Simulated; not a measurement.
# Ni2O2, PBE +U: a self-consistent calculation at fixed positions

Program: an electronic-structure code (development build), plane waves with its own PAW datasets. The cell is a known structure type with other elements put in, at an estimated volume. It was generated, and needn't be a real material.

## Input

Lengths are in Å, energies in eV and positions fractional. Keys for the starting density, mixing and convergence are left out.

```yaml
crystal:
  lattice:
    - [4.22272258, 2.11136129, 2.11136129]
    - [2.11136129, 4.22272258, 2.11136129]
    - [2.11136129, 2.11136129, 4.22272258]
  atoms:
    - { symbol: Ni, position: [0.0, 0.0, 0.0], spin: 2.0 }
    - { symbol: Ni, position: [0.5, 0.5, 0.5], spin: -2.0 }
    - { symbol: O, position: [0.25, 0.25, 0.25] }
    - { symbol: O, position: [0.75, 0.75, 0.75] }
kpoints:
  mp_grid: { grid: [7, 7, 7], shift: [0.5, 0.5, 0.5] }
magnetization:
  spin_polarized: true
scf:
  occupations: { method: fermi_dirac }
hamiltonian:
  pseudopotentials: { kind: paw }
  xc: pbe
  hubbard:
    projectors: all-electron-ortho-atomic
    sites: [{ species: Ni, l: d, u_eff: 1.81 }]
basis:
  ecutwfc: 420
```

## Result

- Free energy: -12811.0626 eV per cell, -3202.7656 eV per atom (its zero depends on the PAW datasets)
- Energy extrapolated to zero smearing: -12811.0626 eV per cell
- Valence electrons: 48
- k-points at the start of the run: 44
- Spin: collinear
- Total spin moment of the cell: about 0.0 μB

Electrons near each atom are the smooth valence density's integral over a sphere (radii in Å: Ni 1.38, O 0.95). The spheres may overlap, only waves up to 11 Å⁻¹ are summed, and the values aren't ionic charges. The spin moments are the program's own, from other spheres that don't overlap.

| Atom | Electrons | Spin moment, μB |
|---|---|---|
| Ni 1 | 17.53 | 1.51 |
| Ni 2 | 17.53 | -1.51 |
| O 3 | 5.66 | 0.00 |
| O 4 | 5.66 | 0.00 |

Long-wave Fourier components of the smooth valence density, as its integral over the cell times exp(-iG·r), in electrons:

| h k l | d, Å | Re | Im |
|---|---|---|---|
| 2 2 2 | 2.438 | 16.6 | 0.00 |
| 1 0 1 | 2.438 | 16.6 | 0.00 |
| 1 1 0 | 2.438 | 16.6 | 0.00 |
| 0 1 1 | 2.438 | 16.6 | 0.00 |
| 1 2 1 | 2.111 | 28.3 | 0.00 |
| 2 1 1 | 2.111 | 28.3 | 0.00 |
| 1 1 2 | 2.111 | 28.3 | 0.00 |
| 3 2 3 | 1.493 | 19.2 | 0.00 |
| 3 3 2 | 1.493 | 19.2 | 0.00 |
| 0 1 -1 | 1.493 | 19.2 | 0.00 |
| 1 0 -1 | 1.493 | 19.2 | 0.00 |
| 1 -1 0 | 1.493 | 19.2 | 0.00 |
| 2 3 3 | 1.493 | 19.2 | 0.00 |
| 4 3 3 | 1.273 | 10.2 | 0.00 |

This state isn't known to be the ground state.
